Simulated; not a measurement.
# Li3TbTl2, a composed functional: a self-consistent calculation at fixed positions

Program: an electronic-structure code (development build), plane waves with its own PAW datasets. The cell is a known structure type with other elements put in, at an estimated volume. It was generated, and needn't be a real material.

## Input

Lengths are in Å, energies in eV and positions fractional. Keys for the starting density, mixing and convergence are left out.

```yaml
crystal:
  lattice:
    - [4.54674844, 0.0, 0.0]
    - [-2.27337422, 3.93760333, 0.0]
    - [0.0, 0.0, 7.19827056]
  atoms:
    - { symbol: Li, position: [0.3333, 0.6667, 0.647], spin: 0.0 }
    - { symbol: Li, position: [0.6667, 0.3333, 0.353], spin: 0.0 }
    - { symbol: Li, position: [0.0, 0.0, 0.5], spin: 0.0 }
    - { symbol: Tb, position: [0.0, 0.0, 0.0], spin: 6.0 }
    - { symbol: Tl, position: [0.3333, 0.6667, 0.24492], spin: 0.0 }
    - { symbol: Tl, position: [0.6667, 0.3333, 0.75508], spin: 0.0 }
kpoints:
  mp_grid: { grid: [3, 3, 2], shift: [0, 0, 0] }
magnetization:
  spin_polarized: true
scf:
  occupations: { method: fermi_dirac }
hamiltonian:
  pseudopotentials: { kind: paw }
  xc: { exchange: pbesol, correlation: pbesol, exx: { coeff: 0.31 } }
basis:
  ecutwfc: 420
```

## Result

The hybrid ran on the mesh above. Its free energy and density were then corrected to a 5×5×3 mesh, by adding the change that a PBEsol run showed between the two meshes.

- Free energy: -33181.7052 eV per cell, -5530.2842 eV per atom (its zero depends on the PAW datasets)
- Valence electrons: 54
- Spin: collinear
- Total spin moment of the cell: about 6.4 μB

Electrons near each atom are the smooth valence density's integral over a sphere (radii in Å: Li 1.40, Tb 1.40, Tl 1.40). The spheres may overlap, only waves up to 11 Å⁻¹ are summed, and the values aren't ionic charges. The spin moments are the program's own, from other spheres that don't overlap.

| Atom | Electrons | Spin moment, μB |
|---|---|---|
| Li 1 | 2.78 | -0.02 |
| Li 2 | 2.78 | -0.02 |
| Li 3 | 2.61 | -0.03 |
| Tb 4 | 16.56 | 6.16 |
| Tl 5 | 11.43 | -0.01 |
| Tl 6 | 11.43 | -0.01 |

Long-wave Fourier components of the smooth valence density, as its integral over the cell times exp(-iG·r), in electrons:

| h k l | d, Å | Re | Im |
|---|---|---|---|
| 0 0 1 | 7.198 | 11.8 | 0.00 |
| 0 1 0 | 3.938 | 4.80 | 0.00 |
| 1 0 0 | 3.938 | 4.80 | 0.00 |
| 1 -1 0 | 3.938 | 4.78 | 0.00 |
| 0 0 2 | 3.599 | -2.66 | 0.00 |
| 0 1 1 | 3.454 | 22.5 | 0.00 |
| 0 1 -1 | 3.454 | 0.54 | 0.00 |
| 1 0 1 | 3.454 | 0.54 | 0.00 |
| 1 0 -1 | 3.454 | 22.5 | 0.00 |
| 1 -1 1 | 3.454 | 22.4 | 0.00 |
| 1 -1 -1 | 3.454 | 0.54 | 0.00 |
| 0 1 2 | 2.657 | 21.9 | 0.00 |
| 0 1 -2 | 2.657 | 14.9 | 0.00 |
| 1 0 2 | 2.657 | 14.9 | 0.00 |

This state isn't known to be the ground state. An open f shell has many self-consistent states, and a run often ends in a higher one.
